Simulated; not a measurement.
# Bi4K4Na4, a composed functional: a self-consistent calculation at fixed positions

Program: an electronic-structure code (development build), plane waves with its own PAW datasets. The cell is a known structure type with other elements put in, at an estimated volume, with no exact symmetry. It was generated, and needn't be a real material.

## Input

Lengths are in Å, energies in eV and positions fractional. Keys for the starting density, mixing and convergence are left out.

```yaml
crystal:
  lattice:
    - [8.23124498, -0.0241297, 0.02216963]
    - [-0.01453861, 5.01222941, -0.02280325]
    - [0.02410502, -0.04115145, 9.00841291]
  atoms:
    - { symbol: Bi, position: [0.315211, 0.282243, 0.881214] }
    - { symbol: Bi, position: [0.230648, 0.85387, 0.399814] }
    - { symbol: Bi, position: [0.766848, 0.247692, 0.632629] }
    - { symbol: Bi, position: [0.697984, 0.750483, 0.08522] }
    - { symbol: K, position: [0.024296, 0.222686, 0.179458] }
    - { symbol: K, position: [0.483802, 0.748138, 0.660679] }
    - { symbol: K, position: [0.513709, 0.229856, 0.319351] }
    - { symbol: K, position: [0.037629, 0.717893, 0.808217] }
    - { symbol: Na, position: [0.118651, 0.25419, 0.567645] }
    - { symbol: Na, position: [0.369081, 0.764585, 0.124269] }
    - { symbol: Na, position: [0.652267, 0.258089, 0.929366] }
    - { symbol: Na, position: [0.862008, 0.762295, 0.41739] }
kpoints:
  mp_grid: { grid: [3, 4, 2], shift: [0.0, 0.5, 0.0] }
magnetization:
  spin_polarized: false
scf:
  occupations: { method: fermi_dirac }
  lower_state_search: "off"
hamiltonian:
  pseudopotentials: { kind: paw }
  xc: { exchange: r2scan, correlation: pbesol }
basis:
  ecutwfc: 500
```

## Result

- Free energy: -61850.4499 eV per cell, -5154.2042 eV per atom (its zero depends on the PAW datasets)
- Energy extrapolated to zero smearing: -61850.2490 eV per cell
- Valence electrons: 132
- k-points at the start of the run: 12
- Spin: not polarised

Electrons near each atom are the smooth valence density's integral over a sphere (radii in Å: Bi 1.40, K 1.40, Na 1.40). The spheres may overlap, only waves up to 11 Å⁻¹ are summed, and the values aren't ionic charges.

| Atom | Electrons |
|---|---|
| Bi 1 | 12.93 |
| Bi 2 | 13.07 |
| Bi 3 | 12.95 |
| Bi 4 | 12.97 |
| K 5 | 7.87 |
| K 6 | 7.90 |
| K 7 | 7.90 |
| K 8 | 7.87 |
| Na 9 | 8.42 |
| Na 10 | 8.44 |
| Na 11 | 8.48 |
| Na 12 | 8.29 |

Long-wave Fourier components of the smooth valence density, as its integral over the cell times exp(-iG·r), in electrons:

| h k l | d, Å | Re | Im |
|---|---|---|---|
| 0 0 1 | 9.008 | -1.26 | 1.16 |
| 1 0 0 | 8.231 | -5.98 | -1.39 |
| 1 0 1 | 6.093 | -17.3 | 5.05 |
| 1 0 -1 | 6.060 | -12.0 | 2.97 |
| 0 1 0 | 5.012 | 6.35 | -2.09 |
| 0 0 2 | 4.504 | 6.01 | -1.62 |
| 0 1 -1 | 4.397 | -25.9 | 8.91 |
| 0 1 1 | 4.363 | 10.7 | -9.87 |
| 1 -1 0 | 4.292 | -1.20 | -3.46 |
| 1 1 0 | 4.270 | 2.61 | -5.34 |
| 2 0 0 | 4.115 | -15.7 | -3.27 |
| 1 0 2 | 3.960 | 18.3 | 5.54 |
| 1 0 -2 | 3.942 | -18.4 | 3.86 |
| 1 -1 1 | 3.891 | 8.46 | -0.32 |

This state isn't known to be the ground state.
